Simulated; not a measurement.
# LiHg, PBE: a self-consistent calculation at fixed positions

Program: an electronic-structure code (development build), plane waves with its own PAW datasets. The cell is a known structure type with other elements put in, at an estimated volume. It was generated, and needn't be a real material.

## Input

Lengths are in Å, energies in eV and positions fractional. Keys for the starting density, mixing and convergence are left out.

```yaml
crystal:
  lattice:
    - [3.276591, 0.0, 0.0]
    - [0.0, 3.276591, 0.0]
    - [0.0, 0.0, 3.276591]
  atoms:
    - { symbol: Li, position: [0.5, 0.5, 0.5] }
    - { symbol: Hg, position: [0.0, 0.0, 0.0] }
kpoints:
  mp_grid: { grid: [6, 6, 6], shift: [0.5, 0.5, 0.5] }
magnetization:
  spin_polarized: false
scf:
  occupations: { method: fermi_dirac }
  lower_state_search: "off"
hamiltonian:
  pseudopotentials: { kind: paw }
  xc: pbe
basis:
  ecutwfc: 420
```

## Result

- Free energy: -14018.9218 eV per cell, -7009.4609 eV per atom (its zero depends on the PAW datasets)
- Energy extrapolated to zero smearing: -14018.9132 eV per cell
- Valence electrons: 23
- k-points at the start of the run: 10
- Spin: not polarised

Electrons near each atom are the smooth valence density's integral over a sphere (radii in Å: Li 1.40, Hg 1.40). The spheres may overlap, only waves up to 11 Å⁻¹ are summed, and the values aren't ionic charges.

| Atom | Electrons |
|---|---|
| Li 1 | 2.78 |
| Hg 2 | 18.60 |

Long-wave Fourier components of the smooth valence density, as its integral over the cell times exp(-iG·r), in electrons:

| h k l | d, Å | Re | Im |
|---|---|---|---|
| 0 0 1 | 3.277 | 11.4 | 0.00 |
| 0 1 0 | 3.277 | 11.4 | 0.00 |
| 1 0 0 | 3.277 | 11.4 | 0.00 |
| 0 1 1 | 2.317 | 11.1 | 0.00 |
| 0 1 -1 | 2.317 | 11.1 | 0.00 |
| 1 0 1 | 2.317 | 11.1 | 0.00 |
| 1 0 -1 | 2.317 | 11.1 | 0.00 |
| 1 1 0 | 2.317 | 11.1 | 0.00 |
| 1 -1 0 | 2.317 | 11.1 | 0.00 |
| 1 1 1 | 1.892 | 5.61 | 0.00 |
| 1 1 -1 | 1.892 | 5.61 | 0.00 |
| 1 -1 1 | 1.892 | 5.61 | 0.00 |
| 1 -1 -1 | 1.892 | 5.61 | 0.00 |
| 0 0 2 | 1.638 | 6.65 | 0.00 |

This state isn't known to be the ground state.
